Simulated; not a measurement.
# Sm2Te6, PBE: a self-consistent calculation at fixed positions

Program: an electronic-structure code (development build), plane waves with its own PAW datasets. The cell matches entry 4110943 of the Crystallography Open Database, at 1.005 times its volume per atom.

## Input

Lengths are in Å, energies in eV and positions fractional. Keys for the starting density, mixing and convergence are left out.

```yaml
crystal:
  lattice:
    - [2.1709486, 12.85950083, 0.0]
    - [2.1709486, -12.85950083, 0.0]
    - [0.0, 0.0, -4.35461947]
  atoms:
    - { symbol: Sm, position: [0.16959, 0.83041, 0.75], spin: 5.0 }
    - { symbol: Sm, position: [0.83041, 0.16959, 0.25], spin: -5.0 }
    - { symbol: Te, position: [0.29533, 0.70467, 0.75] }
    - { symbol: Te, position: [0.70467, 0.29533, 0.25] }
    - { symbol: Te, position: [0.429, 0.571, 0.25] }
    - { symbol: Te, position: [0.571, 0.429, 0.75] }
    - { symbol: Te, position: [0.07094, 0.92906, 0.25] }
    - { symbol: Te, position: [0.92906, 0.07094, 0.75] }
kpoints:
  mp_grid: { grid: [4, 4, 4], shift: [0.0, 0.0, 0.0] }
magnetization:
  spin_polarized: true
scf:
  occupations: { method: gaussian, width: 0.2196 }
hamiltonian:
  pseudopotentials: { kind: paw }
  xc: pbe
basis:
  ecutwfc: 420
```

## Result

- Free energy: -58375.9910 eV per cell, -7296.9989 eV per atom (its zero depends on the PAW datasets)
- Energy extrapolated to zero smearing: -58375.8103 eV per cell
- Valence electrons: 128
- k-points at the start of the run: 21
- Spin: collinear
- Total spin moment of the cell: about 0.0 μB

Electrons near each atom are the smooth valence density's integral over a sphere (radii in Å: Sm 1.40, Te 1.40). The spheres may overlap, only waves up to 11 Å⁻¹ are summed, and the values aren't ionic charges. The spin moments are the program's own, from other spheres that don't overlap.

| Atom | Electrons | Spin moment, μB |
|---|---|---|
| Sm 1 | 13.70 | 5.47 |
| Sm 2 | 13.70 | -5.47 |
| Te 3 | 14.18 | 0.08 |
| Te 4 | 14.18 | -0.08 |
| Te 5 | 14.04 | 0.04 |
| Te 6 | 14.04 | -0.04 |
| Te 7 | 14.04 | -0.04 |
| Te 8 | 14.04 | 0.04 |

Long-wave Fourier components of the smooth valence density, as its integral over the cell times exp(-iG·r), in electrons:

| h k l | d, Å | Re | Im |
|---|---|---|---|
| 1 -1 0 | 12.860 | -3.55 | 0.00 |
| 2 -2 0 | 6.430 | -11.8 | 0.00 |
| 3 -3 0 | 4.287 | -16.5 | 0.00 |
| 0 1 0 | 4.281 | 4.21 | 0.00 |
| 1 0 0 | 4.281 | 4.21 | 0.00 |
| 1 -1 1 | 4.125 | 6.06 | 0.00 |
| 1 -1 -1 | 4.125 | -6.06 | 0.00 |
| 1 -2 0 | 3.873 | -4.09 | 0.00 |
| 2 -1 0 | 3.873 | -4.09 | 0.00 |
| 2 -2 1 | 3.606 | 1.51 | 0.00 |
| 2 -2 -1 | 3.606 | -1.51 | 0.00 |
| 2 -3 0 | 3.318 | -9.28 | 0.00 |
| 3 -2 0 | 3.318 | -9.28 | 0.00 |
| 4 -4 0 | 3.215 | -60.1 | 0.00 |

This state isn't known to be the ground state. An open f shell has many self-consistent states, and a run often ends in a higher one.
